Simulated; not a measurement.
# Ho2Rh2As2F2, r2SCAN: a self-consistent calculation at fixed positions

Program: an electronic-structure code (development build), plane waves with its own PAW datasets. The cell is a known structure type with other elements put in, at an estimated volume. It was generated, and needn't be a real material.

## Input

Lengths are in Å, energies in eV and positions fractional. Keys for the starting density, mixing and convergence are left out.

```yaml
crystal:
  lattice:
    - [3.958225, 0.0, 0.0]
    - [0.0, 3.958225, 0.0]
    - [0.0, 0.0, 8.251828]
  atoms:
    - { symbol: Ho, position: [0.25, 0.25, 0.13964] }
    - { symbol: Ho, position: [0.75, 0.75, 0.86036] }
    - { symbol: Rh, position: [0.75, 0.25, 0.5] }
    - { symbol: Rh, position: [0.25, 0.75, 0.5] }
    - { symbol: As, position: [0.25, 0.25, 0.65602] }
    - { symbol: As, position: [0.75, 0.75, 0.34398] }
    - { symbol: F, position: [0.75, 0.25, 0.0] }
    - { symbol: F, position: [0.25, 0.75, 0.0] }
kpoints:
  mp_grid: { grid: [5, 5, 2], shift: [0.5, 0.5, 0.5] }
magnetization:
  spin_polarized: false
scf:
  occupations: { method: cold, width: 0.0394 }
hamiltonian:
  pseudopotentials: { kind: paw }
  xc: r2scan
basis:
  ecutwfc: 500
```

## Result

- Free energy: -46845.0110 eV per cell, -5855.6264 eV per atom (its zero depends on the PAW datasets)
- Energy extrapolated to zero smearing: -46845.0089 eV per cell
- Valence electrons: 120
- k-points at the start of the run: 25 (the crystal's symmetry wasn't imposed)
- Spin: not polarised

Electrons near each atom are the smooth valence density's integral over a sphere (radii in Å: Ho 1.40, Rh 1.40, As 1.40, F 0.96). The spheres may overlap, only waves up to 11 Å⁻¹ are summed, and the values aren't ionic charges.

| Atom | Electrons |
|---|---|
| Ho 1 | 19.00 |
| Ho 2 | 19.00 |
| Rh 3 | 16.72 |
| Rh 4 | 16.72 |
| As 5 | 14.66 |
| As 6 | 14.66 |
| F 7 | 6.81 |
| F 8 | 6.81 |

Long-wave Fourier components of the smooth valence density, as its integral over the cell times exp(-iG·r), in electrons:

| h k l | d, Å | Re | Im |
|---|---|---|---|
| 0 0 1 | 8.252 | -9.17 | 0.00 |
| 0 0 2 | 4.126 | 23.4 | 0.00 |
| 0 1 1 | 3.569 | -4.66 | 0.00 |
| 0 1 -1 | 3.569 | 4.66 | 0.00 |
| 1 0 1 | 3.569 | -4.65 | 0.00 |
| 1 0 -1 | 3.569 | 4.66 | 0.00 |
| 0 1 2 | 2.856 | -43.8 | 0.00 |
| 0 1 -2 | 2.856 | 43.8 | 0.00 |
| 1 0 2 | 2.856 | -43.9 | 0.00 |
| 1 0 -2 | 2.856 | 43.8 | 0.00 |
| 1 1 0 | 2.799 | -14.4 | 0.00 |
| 1 -1 0 | 2.799 | 14.4 | 0.00 |
| 0 0 3 | 2.751 | -13.2 | 0.00 |
| 1 1 1 | 2.651 | -14.7 | 0.00 |

This state isn't known to be the ground state.
